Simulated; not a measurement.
# Ni2Ti2P6, PBE: a self-consistent calculation at fixed positions

Program: an electronic-structure code (development build), plane waves with its own PAW datasets. The cell is a known structure type with other elements put in, at an estimated volume. It was generated, and needn't be a real material.

## Input

Lengths are in Å, energies in eV and positions fractional. Keys for the starting density, mixing and convergence are left out.

```yaml
crystal:
  lattice:
    - [2.942814, 5.097097, 0.0]
    - [-2.942814, 5.097097, 0.0]
    - [0.0, -3.398064, 5.377278]
  atoms:
    - { symbol: Ni, position: [0.3506, 0.3506, 0.0518] }
    - { symbol: Ni, position: [0.6494, 0.6494, 0.9482] }
    - { symbol: Ti, position: [0.1445, 0.1445, 0.4335] }
    - { symbol: Ti, position: [0.8555, 0.8555, 0.5665] }
    - { symbol: P, position: [0.5606, 0.9482, 0.7365] }
    - { symbol: P, position: [0.2277, 0.5606, 0.7365] }
    - { symbol: P, position: [0.9482, 0.2277, 0.7365] }
    - { symbol: P, position: [0.4394, 0.0518, 0.2635] }
    - { symbol: P, position: [0.7723, 0.4394, 0.2635] }
    - { symbol: P, position: [0.0518, 0.7723, 0.2635] }
kpoints:
  mp_grid: { grid: [4, 4, 4], shift: [0.0, 0.0, 0.5] }
magnetization:
  spin_polarized: false
scf:
  occupations: { method: fermi_dirac }
  lower_state_search: "off"
hamiltonian:
  pseudopotentials: { kind: paw }
  xc: pbe
total_charge: -1
basis:
  ecutwfc: 420
```

## Result

- Free energy: -21201.7352 eV per cell, -2120.1735 eV per atom (its zero depends on the PAW datasets)
- Energy extrapolated to zero smearing: -21201.6458 eV per cell
- Valence electrons: 91
- k-points at the start of the run: 12
- Spin: not polarised

Electrons near each atom are the smooth valence density's integral over a sphere (radii in Å: Ni 1.38, Ti 1.40, P 1.39). The spheres may overlap, only waves up to 11 Å⁻¹ are summed, and the values aren't ionic charges.

| Atom | Electrons |
|---|---|
| Ni 1 | 17.74 |
| Ni 2 | 17.74 |
| Ti 3 | 12.00 |
| Ti 4 | 12.00 |
| P 5 | 4.73 |
| P 6 | 4.73 |
| P 7 | 4.73 |
| P 8 | 4.73 |
| P 9 | 4.73 |
| P 10 | 4.73 |

Long-wave Fourier components of the smooth valence density, as its integral over the cell times exp(-iG·r), in electrons:

| h k l | d, Å | Re | Im |
|---|---|---|---|
| 0 0 1 | 5.377 | 10.6 | 0.00 |
| 0 1 0 | 4.860 | -5.82 | 0.00 |
| 1 0 0 | 4.860 | -5.82 | 0.00 |
| 1 1 -1 | 4.860 | -5.82 | 0.00 |
| 0 1 -1 | 4.309 | -15.6 | 0.00 |
| 1 0 -1 | 4.309 | -15.6 | 0.00 |
| 1 1 0 | 4.309 | -15.6 | 0.00 |
| 0 1 1 | 3.163 | -35.3 | 0.00 |
| 1 0 1 | 3.163 | -35.3 | 0.00 |
| 1 1 -2 | 3.163 | -35.3 | 0.00 |
| 1 -1 0 | 2.943 | 36.5 | 0.00 |
| 1 2 -1 | 2.943 | 36.5 | 0.00 |
| 2 1 -1 | 2.943 | 36.5 | 0.00 |
| 0 1 -2 | 2.726 | -2.19 | 0.00 |

This state isn't known to be the ground state.
